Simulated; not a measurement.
# Ag2Si2Gd, r2SCANh: a self-consistent calculation at fixed positions

Program: an electronic-structure code (development build), plane waves with its own PAW datasets. The cell is a known structure type with other elements put in, at an estimated volume. It was generated, and needn't be a real material.

## Input

Lengths are in Å, energies in eV and positions fractional. Keys for the starting density, mixing and convergence are left out.

```yaml
crystal:
  lattice:
    - [0.0, 4.311656, 0.0]
    - [4.311656, 0.0, 0.0]
    - [2.155828, 2.155828, -5.340631]
  atoms:
    - { symbol: Ag, position: [0.75, 0.25, 0.5], spin: 0.0 }
    - { symbol: Ag, position: [0.25, 0.75, 0.5], spin: 0.0 }
    - { symbol: Si, position: [0.378, 0.378, 0.244], spin: 0.0 }
    - { symbol: Si, position: [0.622, 0.622, 0.756], spin: 0.0 }
    - { symbol: Gd, position: [0.0, 0.0, 0.0], spin: 7.0 }
kpoints:
  mp_grid: { grid: [3, 3, 2], shift: [0, 0, 0] }
magnetization:
  spin_polarized: true
scf:
  occupations: { method: gaussian, width: 0.2238 }
hamiltonian:
  pseudopotentials: { kind: paw }
  xc: r2scanh
basis:
  ecutwfc: 500
```

## Result

The hybrid ran on the mesh above. Its free energy and density were then corrected to a 5×5×4 mesh, by adding the change that an r2SCAN run showed between the two meshes.

- Free energy: -25832.4395 eV per cell, -5166.4879 eV per atom (its zero depends on the PAW datasets)
- Valence electrons: 64
- k-points at the start of the run: 8
- Spin: collinear
- Total spin moment of the cell: about 7.1 μB

Electrons near each atom are the smooth valence density's integral over a sphere (radii in Å: Ag 1.40, Si 1.40, Gd 1.40). The spheres may overlap, only waves up to 11 Å⁻¹ are summed, and the values aren't ionic charges. The spin moments are the program's own, from other spheres that don't overlap.

| Atom | Electrons | Spin moment, μB |
|---|---|---|
| Ag 1 | 18.30 | -0.01 |
| Ag 2 | 18.30 | -0.01 |
| Si 3 | 3.36 | -0.03 |
| Si 4 | 3.36 | -0.03 |
| Gd 5 | 15.51 | 7.15 |

Long-wave Fourier components of the smooth valence density, as its integral over the cell times exp(-iG·r), in electrons:

| h k l | d, Å | Re | Im |
|---|---|---|---|
| 0 0 1 | 5.341 | -18.2 | 0.00 |
| 0 1 0 | 3.998 | 9.81 | 0.00 |
| 0 1 1 | 3.998 | 9.81 | 0.00 |
| 1 0 0 | 3.998 | 9.81 | 0.00 |
| 1 0 1 | 3.998 | 9.81 | 0.00 |
| 1 1 1 | 3.049 | -13.0 | 0.00 |
| 1 -1 0 | 3.049 | -13.0 | 0.00 |
| 0 1 2 | 2.745 | 10.5 | 0.00 |
| 0 1 -1 | 2.745 | 10.5 | 0.00 |
| 1 0 2 | 2.745 | 10.5 | 0.00 |
| 1 0 -1 | 2.745 | 10.5 | 0.00 |
| 0 0 2 | 2.670 | 30.8 | 0.00 |
| 1 1 0 | 2.648 | 32.1 | 0.00 |
| 1 1 2 | 2.648 | 32.1 | 0.00 |

This state isn't known to be the ground state.
